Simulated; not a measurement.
# RbZn4P3, r2SCAN: a self-consistent calculation at fixed positions

Program: an electronic-structure code (development build), plane waves with its own PAW datasets. The cell is strained, with displaced atoms. It was generated, and needn't be a real material.

## Input

Lengths are in Å, energies in eV and positions fractional. Keys for the starting density, mixing and convergence are left out.

```yaml
crystal:
  lattice:
    - [4.041506, -0.010363, 0.021703]
    - [-0.010363, 4.008402, 0.04038]
    - [0.053835, 0.100163, 10.040969]
  atoms:
    - { symbol: Rb, position: [0.011325, 0.016932, 0.485685] }
    - { symbol: Zn, position: [0.966738, 0.498848, 0.154716] }
    - { symbol: Zn, position: [0.479087, 0.99093, 0.155041] }
    - { symbol: Zn, position: [0.98636, 0.488106, 0.837365] }
    - { symbol: Zn, position: [0.508282, 0.001384, 0.845241] }
    - { symbol: P, position: [0.509477, 0.512419, 0.292315] }
    - { symbol: P, position: [0.531057, 0.548355, 0.729735] }
    - { symbol: P, position: [0.970329, 0.035642, 0.011922] }
kpoints:
  mp_grid: { grid: [5, 5, 2], shift: [0.5, 0.0, 0.5] }
magnetization:
  spin_polarized: false
scf:
  occupations: { method: gaussian, width: 0.0753 }
  lower_state_search: "off"
hamiltonian:
  pseudopotentials: { kind: paw }
  xc: r2scan
basis:
  ecutwfc: 500
```

## Result

- Free energy: -18860.8392 eV per cell, -2357.6049 eV per atom (its zero depends on the PAW datasets)
- Energy extrapolated to zero smearing: -18860.8392 eV per cell
- Valence electrons: 72
- k-points at the start of the run: 25
- Spin: not polarised

Electrons near each atom are the smooth valence density's integral over a sphere (radii in Å: Rb 1.40, Zn 1.40, P 1.39). The spheres may overlap, only waves up to 11 Å⁻¹ are summed, and the values aren't ionic charges.

| Atom | Electrons |
|---|---|
| Rb 1 | 7.45 |
| Zn 2 | 11.42 |
| Zn 3 | 11.39 |
| Zn 4 | 11.48 |
| Zn 5 | 11.45 |
| P 6 | 4.62 |
| P 7 | 4.84 |
| P 8 | 4.76 |

Long-wave Fourier components of the smooth valence density, as its integral over the cell times exp(-iG·r), in electrons:

| h k l | d, Å | Re | Im |
|---|---|---|---|
| 0 0 1 | 10.039 | 20.0 | -0.71 |
| 0 0 2 | 5.019 | -12.7 | 1.16 |
| 1 0 0 | 4.041 | 2.35 | 2.99 |
| 0 1 0 | 4.008 | 2.55 | -0.43 |
| 1 0 1 | 3.763 | -2.87 | 1.51 |
| 0 1 1 | 3.748 | -0.86 | -1.22 |
| 1 0 -1 | 3.735 | -1.13 | 2.23 |
| 0 1 -1 | 3.697 | -1.54 | 0.48 |
| 0 0 3 | 3.346 | -34.8 | -3.53 |
| 1 0 2 | 3.165 | 9.04 | -1.50 |
| 0 1 2 | 3.163 | 11.8 | -1.14 |
| 1 0 -2 | 3.131 | 9.50 | -0.87 |
| 0 1 -2 | 3.102 | 9.24 | -1.81 |
| 1 -1 0 | 2.853 | -23.9 | -0.96 |

This state isn't known to be the ground state.
